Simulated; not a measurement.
# In, a composed functional: a self-consistent calculation at fixed positions

Program: an electronic-structure code (development build), plane waves with its own PAW datasets. The cell matches entry 9017527 of the Crystallography Open Database, at 1.027 times its volume per atom.

## Input

Lengths are in Å, energies in eV and positions fractional. Keys for the starting density, mixing and convergence are left out.

```yaml
crystal:
  lattice:
    - [-1.64055529, 1.64055529, 2.49642042]
    - [1.64055529, -1.64055529, 2.49642042]
    - [1.64055529, 1.64055529, -2.49642042]
  atoms:
    - { symbol: In, position: [0.0, 0.0, 0.0] }
kpoints:
  mp_grid: { grid: [7, 7, 8], shift: [0.0, 0.0, 0.0] }
magnetization:
  spin_polarized: false
scf:
  occupations: { method: fermi_dirac }
  lower_state_search: "off"
hamiltonian:
  pseudopotentials: { kind: paw }
  xc: { exchange: { rpw86: 0.31, rpbe: 0.69 }, correlation: pbe }
basis:
  ecutwfc: 420
```

## Result

- Free energy: -5618.6074 eV per cell, -5618.6074 eV per atom (its zero depends on the PAW datasets)
- Energy extrapolated to zero smearing: -5618.6012 eV per cell
- Valence electrons: 13
- k-points at the start of the run: 116
- Spin: not polarised

Electrons near each atom are the smooth valence density's integral over a sphere (radii in Å: In 1.40). The spheres may overlap, only waves up to 11 Å⁻¹ are summed, and the values aren't ionic charges.

| Atom | Electrons |
|---|---|
| In 1 | 11.37 |

Long-wave Fourier components of the smooth valence density, as its integral over the cell times exp(-iG·r), in electrons:

| h k l | d, Å | Re | Im |
|---|---|---|---|
| 0 1 0 | 2.742 | 6.92 | 0.00 |
| 0 1 -1 | 2.742 | 6.92 | 0.00 |
| 1 0 0 | 2.742 | 6.92 | 0.00 |
| 1 0 -1 | 2.742 | 6.92 | 0.00 |
| 1 1 -1 | 2.496 | 6.28 | 0.00 |
| 1 -1 0 | 2.320 | 5.75 | 0.00 |
| 0 0 1 | 2.320 | 5.76 | 0.00 |
| 1 1 -2 | 1.700 | 3.66 | 0.00 |
| 2 0 -1 | 1.700 | 3.66 | 0.00 |
| 0 2 -1 | 1.700 | 3.66 | 0.00 |
| 1 1 0 | 1.700 | 3.66 | 0.00 |
| 1 -1 -1 | 1.641 | 3.43 | 0.00 |
| 1 -1 1 | 1.641 | 3.43 | 0.00 |
| 2 1 -2 | 1.484 | 2.77 | 0.00 |

This state isn't known to be the ground state.
